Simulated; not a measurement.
# SrSn2Bi2, r2SCAN: a self-consistent calculation at fixed positions

Program: an electronic-structure code (development build), plane waves with its own PAW datasets. The cell is a known structure type with other elements put in, then strained and with its atoms displaced. It was generated, and needn't be a real material.

## Input

Lengths are in Å, energies in eV and positions fractional. Keys for the starting density, mixing and convergence are left out.

```yaml
crystal:
  lattice:
    - [2.190902, 3.796182, -0.000352]
    - [-2.194037, 3.797992, -0.000531]
    - [0.001425, -2.532472, 9.292232]
  atoms:
    - { symbol: Sr, position: [0.062459, 0.958605, 0.016653] }
    - { symbol: Sn, position: [0.248333, 0.155298, 0.638029] }
    - { symbol: Sn, position: [0.872496, 0.755, 0.395622] }
    - { symbol: Bi, position: [0.383265, 0.404155, 0.251899] }
    - { symbol: Bi, position: [0.651703, 0.564328, 0.780225] }
kpoints:
  mp_grid: { grid: [5, 5, 2], shift: [0.0, 0.5, 0.0] }
magnetization:
  spin_polarized: false
scf:
  occupations: { method: gaussian, width: 0.0239 }
  lower_state_search: "off"
hamiltonian:
  pseudopotentials: { kind: paw }
  xc: r2scan
basis:
  ecutwfc: 500
```

## Result

- Free energy: -40454.8572 eV per cell, -8090.9714 eV per atom (its zero depends on the PAW datasets)
- Energy extrapolated to zero smearing: -40454.8569 eV per cell
- Valence electrons: 68
- k-points at the start of the run: 26
- Spin: not polarised

Electrons near each atom are the smooth valence density's integral over a sphere (radii in Å: Sr 1.40, Sn 1.40, Bi 1.40). The spheres may overlap, only waves up to 11 Å⁻¹ are summed, and the values aren't ionic charges.

| Atom | Electrons |
|---|---|
| Sr 1 | 8.05 |
| Sn 2 | 12.25 |
| Sn 3 | 12.32 |
| Bi 4 | 13.16 |
| Bi 5 | 13.10 |

Long-wave Fourier components of the smooth valence density, as its integral over the cell times exp(-iG·r), in electrons:

| h k l | d, Å | Re | Im |
|---|---|---|---|
| 0 0 1 | 9.292 | -7.46 | 0.80 |
| 0 0 2 | 4.646 | -13.9 | 2.79 |
| 0 1 0 | 3.764 | -5.85 | 1.44 |
| 1 1 -1 | 3.763 | -10.7 | -1.82 |
| 1 0 0 | 3.761 | -0.86 | -3.49 |
| 0 1 -1 | 3.665 | -2.64 | -2.73 |
| 1 1 0 | 3.663 | -4.58 | 0.60 |
| 1 0 -1 | 3.663 | 1.91 | 2.91 |
| 0 1 1 | 3.335 | 2.65 | 2.16 |
| 1 1 -2 | 3.335 | 8.95 | 0.28 |
| 1 0 1 | 3.333 | -3.74 | -2.47 |
| 0 1 -2 | 3.139 | 33.8 | 14.6 |
| 1 1 1 | 3.138 | 37.6 | -6.38 |
| 1 0 -2 | 3.138 | 33.6 | -2.30 |

This state isn't known to be the ground state.
